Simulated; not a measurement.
# Ca2O10CsBe3, r2SCAN: a self-consistent calculation at fixed positions

Program: an electronic-structure code (development build), plane waves with its own PAW datasets. The cell is a known structure type with other elements put in, at an estimated volume. It was generated, and needn't be a real material.

## Input

Lengths are in Å, energies in eV and positions fractional. Keys for the starting density, mixing and convergence are left out.

```yaml
crystal:
  lattice:
    - [3.680459, 0.0, 0.0]
    - [0.0, 3.680459, 0.0]
    - [0.0, 0.0, 14.354297]
  atoms:
    - { symbol: Ca, position: [0.5, 0.5, 0.146] }
    - { symbol: Ca, position: [0.5, 0.5, 0.854] }
    - { symbol: O, position: [0.0, 0.0, 0.404] }
    - { symbol: O, position: [0.0, 0.0, 0.596] }
    - { symbol: O, position: [0.0, 0.5, 0.264] }
    - { symbol: O, position: [0.5, 0.0, 0.264] }
    - { symbol: O, position: [0.0, 0.5, 0.736] }
    - { symbol: O, position: [0.5, 0.0, 0.736] }
    - { symbol: O, position: [0.0, 0.5, 0.0] }
    - { symbol: O, position: [0.5, 0.0, 0.0] }
    - { symbol: O, position: [0.0, 0.0, 0.122] }
    - { symbol: O, position: [0.0, 0.0, 0.878] }
    - { symbol: Cs, position: [0.5, 0.5, 0.5] }
    - { symbol: Be, position: [0.0, 0.0, 0.0] }
    - { symbol: Be, position: [0.0, 0.0, 0.2835] }
    - { symbol: Be, position: [0.0, 0.0, 0.7165] }
kpoints:
  mp_grid: { grid: [5, 5, 2], shift: [0.5, 0.5, 0.5] }
magnetization:
  spin_polarized: false
scf:
  occupations: { method: fermi_dirac }
  lower_state_search: "off"
hamiltonian:
  pseudopotentials: { kind: paw }
  xc: r2scan
basis:
  ecutwfc: 500
```

## Result

- Free energy: -15287.5098 eV per cell, -955.4694 eV per atom (its zero depends on the PAW datasets)
- Energy extrapolated to zero smearing: -15287.1630 eV per cell
- Valence electrons: 95
- k-points at the start of the run: 6
- Spin: not polarised

Electrons near each atom are the smooth valence density's integral over a sphere (radii in Å: Ca 1.40, O 0.95, Cs 1.40, Be 1.31). The spheres may overlap, only waves up to 11 Å⁻¹ are summed, and the values aren't ionic charges.

| Atom | Electrons |
|---|---|
| Ca 1 | 8.40 |
| Ca 2 | 8.40 |
| O 3 | 5.40 |
| O 4 | 5.40 |
| O 5 | 5.48 |
| O 6 | 5.48 |
| O 7 | 5.48 |
| O 8 | 5.48 |
| O 9 | 5.49 |
| O 10 | 5.49 |
| O 11 | 5.51 |
| O 12 | 5.51 |
| Cs 13 | 6.68 |
| Be 14 | 3.43 |
| Be 15 | 2.82 |
| Be 16 | 2.82 |

Long-wave Fourier components of the smooth valence density, as its integral over the cell times exp(-iG·r), in electrons:

| h k l | d, Å | Re | Im |
|---|---|---|---|
| 0 0 1 | 14.354 | 12.8 | 0.00 |
| 0 0 2 | 7.177 | -5.16 | 0.00 |
| 0 0 3 | 4.785 | -5.35 | 0.00 |
| 0 1 0 | 3.680 | 4.79 | 0.00 |
| 1 0 0 | 3.680 | 4.79 | 0.00 |
| 0 0 4 | 3.589 | 5.66 | 0.00 |
| 0 1 1 | 3.565 | -4.27 | 0.00 |
| 0 1 -1 | 3.565 | -4.27 | 0.00 |
| 1 0 1 | 3.565 | -4.27 | 0.00 |
| 1 0 -1 | 3.565 | -4.27 | 0.00 |
| 0 1 2 | 3.275 | 2.93 | 0.00 |
| 0 1 -2 | 3.275 | 2.93 | 0.00 |
| 1 0 2 | 3.275 | 2.93 | 0.00 |
| 1 0 -2 | 3.275 | 2.93 | 0.00 |

This state isn't known to be the ground state.
